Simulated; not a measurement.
# N4C2Li4, a composed functional: a self-consistent calculation at fixed positions

Program: an electronic-structure code (development build), plane waves with its own PAW datasets. The cell is a slab in vacuum. It was generated, and needn't be a real material.

## Input

Lengths are in Å, energies in eV and positions fractional. Keys for the starting density, mixing and convergence are left out.

```yaml
crystal:
  lattice:
    - [5.052808, 0.0, 0.0]
    - [1.308865, -3.375742, 0.0]
    - [0.0, 0.0, 18.139634]
  atoms:
    - { symbol: "N", position: [0.906006, 0.026686, 0.115623] }
    - { symbol: "N", position: [0.229097, 0.87071, 0.309603] }
    - { symbol: "N", position: [0.410153, 0.801166, 0.058076] }
    - { symbol: "N", position: [0.686278, 0.655751, 0.25471] }
    - { symbol: C, position: [0.144574, 0.9211, 0.086461] }
    - { symbol: C, position: [0.435284, 0.825363, 0.277481] }
    - { symbol: Li, position: [0.544804, 0.201649, 0.04613] }
    - { symbol: Li, position: [0.880224, 0.069455, 0.231376] }
    - { symbol: Li, position: [0.704446, 0.643469, 0.13295] }
    - { symbol: Li, position: [0.006724, 0.48896, 0.315839] }
kpoints:
  mp_grid: { grid: [4, 5, 1], shift: [0.0, 0.0, 0.0] }
magnetization:
  spin_polarized: false
scf:
  occupations: { method: fermi_dirac }
  lower_state_search: "off"
hamiltonian:
  pseudopotentials: { kind: paw }
  xc: { exchange: { b88: 0.12, pbe: 0.88 }, correlation: pbe }
basis:
  ecutwfc: 420
```

## Result

- Free energy: -2862.2961 eV per cell, -286.2296 eV per atom (its zero depends on the PAW datasets)
- Energy extrapolated to zero smearing: -2862.2961 eV per cell
- Valence electrons: 40
- k-points at the start of the run: 11
- Spin: not polarised

Electrons near each atom are the smooth valence density's integral over a sphere (radii in Å: N 1.02, C 1.06, Li 1.40). The spheres may overlap, only waves up to 11 Å⁻¹ are summed, and the values aren't ionic charges.

| Atom | Electrons |
|---|---|
| N 1 | 5.31 |
| N 2 | 5.49 |
| N 3 | 5.13 |
| N 4 | 5.33 |
| C 5 | 4.80 |
| C 6 | 5.43 |
| Li 7 | 3.40 |
| Li 8 | 3.22 |
| Li 9 | 3.38 |
| Li 10 | 3.26 |

Long-wave Fourier components of the smooth valence density, as its integral over the cell times exp(-iG·r), in electrons:

| h k l | d, Å | Re | Im |
|---|---|---|---|
| 0 0 1 | 18.140 | 13.0 | -29.2 |
| 0 0 2 | 9.070 | -8.53 | -9.38 |
| 0 0 3 | 6.046 | 6.70 | -1.96 |
| 1 0 0 | 4.711 | -1.10 | 0.54 |
| 1 0 1 | 4.560 | -0.37 | 0.83 |
| 1 0 -1 | 4.560 | -3.91 | 2.38 |
| 0 0 4 | 4.535 | 2.08 | -17.5 |
| 1 0 2 | 4.181 | 2.28 | -3.70 |
| 1 0 -2 | 4.181 | -7.46 | -3.31 |
| 1 0 3 | 3.716 | -6.74 | -8.50 |
| 1 0 -3 | 3.716 | -0.83 | -7.28 |
| 0 0 5 | 3.628 | -14.7 | -8.52 |
| 1 1 0 | 3.384 | 6.20 | -10.1 |
| 0 1 0 | 3.376 | 7.88 | 11.0 |

This state isn't known to be the ground state.
